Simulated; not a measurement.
# V2W2O8, a composed functional: a self-consistent calculation at fixed positions

Program: an electronic-structure code (development build), plane waves with its own PAW datasets. The cell is a known structure type with other elements put in, at an estimated volume. It was generated, and needn't be a real material.

## Input

Lengths are in Å, energies in eV and positions fractional. Keys for the starting density, mixing and convergence are left out.

```yaml
crystal:
  lattice:
    - [4.65381492, 0.0, 0.0]
    - [0.0, 5.673966, 0.0]
    - [-0.05392056, 0.0, 4.88698983]
  atoms:
    - { symbol: V, position: [0.5, 0.6833, 0.25] }
    - { symbol: V, position: [0.5, 0.3167, 0.75] }
    - { symbol: W, position: [0.0, 0.1823, 0.25] }
    - { symbol: W, position: [0.0, 0.8177, 0.75] }
    - { symbol: O, position: [0.2547, 0.3772, 0.4005] }
    - { symbol: O, position: [0.7453, 0.3772, 0.0995] }
    - { symbol: O, position: [0.7453, 0.6228, 0.5995] }
    - { symbol: O, position: [0.2547, 0.6228, 0.9005] }
    - { symbol: O, position: [0.2171, 0.8955, 0.436] }
    - { symbol: O, position: [0.7829, 0.8955, 0.064] }
    - { symbol: O, position: [0.7829, 0.1045, 0.564] }
    - { symbol: O, position: [0.2171, 0.1045, 0.936] }
kpoints:
  mp_grid: { grid: [4, 3, 4], shift: [0.0, 0.5, 0.5] }
magnetization:
  spin_polarized: false
scf:
  occupations: { method: cold, width: 0.1273 }
  lower_state_search: "off"
hamiltonian:
  pseudopotentials: { kind: paw }
  xc: { exchange: r2scan, correlation: pbesol }
basis:
  ecutwfc: 500
```

## Result

- Free energy: -31225.2648 eV per cell, -2602.1054 eV per atom (its zero depends on the PAW datasets)
- Energy extrapolated to zero smearing: -31225.2606 eV per cell
- Valence electrons: 102
- k-points at the start of the run: 16
- Spin: not polarised

Electrons near each atom are the smooth valence density's integral over a sphere (radii in Å: V 1.40, W 1.40, O 0.95). The spheres may overlap, only waves up to 11 Å⁻¹ are summed, and the values aren't ionic charges.

| Atom | Electrons |
|---|---|
| V 1 | 12.32 |
| V 2 | 12.32 |
| W 3 | 13.83 |
| W 4 | 13.83 |
| O 5 | 5.88 |
| O 6 | 5.88 |
| O 7 | 5.88 |
| O 8 | 5.88 |
| O 9 | 5.88 |
| O 10 | 5.88 |
| O 11 | 5.88 |
| O 12 | 5.88 |

Long-wave Fourier components of the smooth valence density, as its integral over the cell times exp(-iG·r), in electrons:

| h k l | d, Å | Re | Im |
|---|---|---|---|
| 0 1 0 | 5.674 | 1.89 | 0.00 |
| 1 0 0 | 4.654 | 3.28 | 0.00 |
| 0 1 1 | 3.703 | -2.09 | 0.00 |
| 0 1 -1 | 3.703 | 2.09 | 0.00 |
| 1 1 0 | 3.598 | 18.1 | 0.00 |
| 1 -1 0 | 3.598 | 18.1 | 0.00 |
| 1 1 -1 | 2.909 | 26.5 | 0.00 |
| 1 -1 -1 | 2.909 | -26.5 | 0.00 |
| 1 1 1 | 2.886 | -25.8 | 0.00 |
| 1 -1 1 | 2.886 | 25.8 | 0.00 |
| 0 2 0 | 2.837 | -14.7 | 0.00 |
| 0 2 1 | 2.454 | -4.06 | 0.00 |
| 0 2 -1 | 2.454 | 4.06 | 0.00 |
| 0 0 2 | 2.443 | -9.61 | 0.00 |

This state isn't known to be the ground state.
